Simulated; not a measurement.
# F12Ag2Co2, a composed functional: a self-consistent calculation at fixed positions

Program: an electronic-structure code (development build), plane waves with its own PAW datasets. The cell is a known structure type with other elements put in, at an estimated volume. It was generated, and needn't be a real material.

## Input

Lengths are in Å, energies in eV and positions fractional. Keys for the starting density, mixing and convergence are left out.

```yaml
crystal:
  lattice:
    - [2.36452324, 4.27801442, 0.0]
    - [-4.92486469, 0.0, 0.0]
    - [-2.22188555, -1.25217827, 9.44273026]
  atoms:
    - { symbol: F, position: [0.3599, 0.9432, 0.1337] }
    - { symbol: F, position: [0.6401, 0.0568, 0.8663] }
    - { symbol: F, position: [0.0299, 0.4812, 0.364] }
    - { symbol: F, position: [0.9701, 0.5188, 0.636] }
    - { symbol: Ag, position: [0.5, 0.5, 0.5] }
    - { symbol: F, position: [0.7533, 0.8751, 0.3644] }
    - { symbol: F, position: [0.2467, 0.1249, 0.6356] }
    - { symbol: Ag, position: [0.0, 0.0, 0.0] }
    - { symbol: F, position: [0.427, 0.178, 0.3679] }
    - { symbol: F, position: [0.573, 0.822, 0.6321] }
    - { symbol: F, position: [0.9785, 0.2632, 0.1323] }
    - { symbol: F, position: [0.0215, 0.7368, 0.8677] }
    - { symbol: F, position: [0.6546, 0.5465, 0.1375] }
    - { symbol: F, position: [0.3454, 0.4535, 0.8625] }
    - { symbol: Co, position: [0.70029, 0.21634, 0.25005] }
    - { symbol: Co, position: [0.29971, 0.78366, 0.74995] }
kpoints:
  mp_grid: { grid: [4, 4, 2], shift: [0.0, 0.5, 0.5] }
magnetization:
  spin_polarized: false
scf:
  occupations: { method: fermi_dirac }
  lower_state_search: "off"
hamiltonian:
  pseudopotentials: { kind: paw }
  xc:
    exchange: { pbe: { weight: 1.0, kappa: 1.157, mu: 0.2475 } }
    correlation: lyp
basis:
  ecutwfc: 420
```

## Result

- Free energy: -35263.6518 eV per cell, -2203.9782 eV per atom (its zero depends on the PAW datasets)
- Energy extrapolated to zero smearing: -35263.4254 eV per cell
- Valence electrons: 156
- k-points at the start of the run: 16
- Spin: not polarised

Electrons near each atom are the smooth valence density's integral over a sphere (radii in Å: F 0.96, Ag 1.40, Co 1.39). The spheres may overlap, only waves up to 11 Å⁻¹ are summed, and the values aren't ionic charges.

| Atom | Electrons |
|---|---|
| F 1 | 6.67 |
| F 2 | 6.67 |
| F 3 | 6.65 |
| F 4 | 6.65 |
| Ag 5 | 17.97 |
| F 6 | 6.67 |
| F 7 | 6.67 |
| Ag 8 | 17.99 |
| F 9 | 6.66 |
| F 10 | 6.66 |
| F 11 | 6.67 |
| F 12 | 6.67 |
| F 13 | 6.65 |
| F 14 | 6.65 |
| Co 15 | 17.77 |
| Co 16 | 17.77 |

Long-wave Fourier components of the smooth valence density, as its integral over the cell times exp(-iG·r), in electrons:

| h k l | d, Å | Re | Im |
|---|---|---|---|
| 0 0 2 | 4.721 | -6.91 | 0.00 |
| 0 1 0 | 4.268 | 6.31 | 0.00 |
| 1 0 0 | 4.241 | -9.81 | 0.00 |
| 1 -1 -1 | 4.161 | 3.47 | 0.00 |
| 0 1 1 | 4.112 | -5.45 | 0.00 |
| 1 -1 0 | 4.080 | -4.60 | 0.00 |
| 1 0 -1 | 4.074 | -4.52 | 0.00 |
| 0 1 -1 | 3.699 | 57.9 | 0.00 |
| 1 0 1 | 3.692 | 56.5 | 0.00 |
| 1 -1 -2 | 3.583 | 55.9 | 0.00 |
| 1 -1 1 | 3.433 | -4.76 | 0.00 |
| 0 1 2 | 3.413 | -5.24 | 0.00 |
| 1 0 -2 | 3.384 | 10.1 | 0.00 |
| 0 0 3 | 3.148 | 0.05 | 0.00 |

This state isn't known to be the ground state.
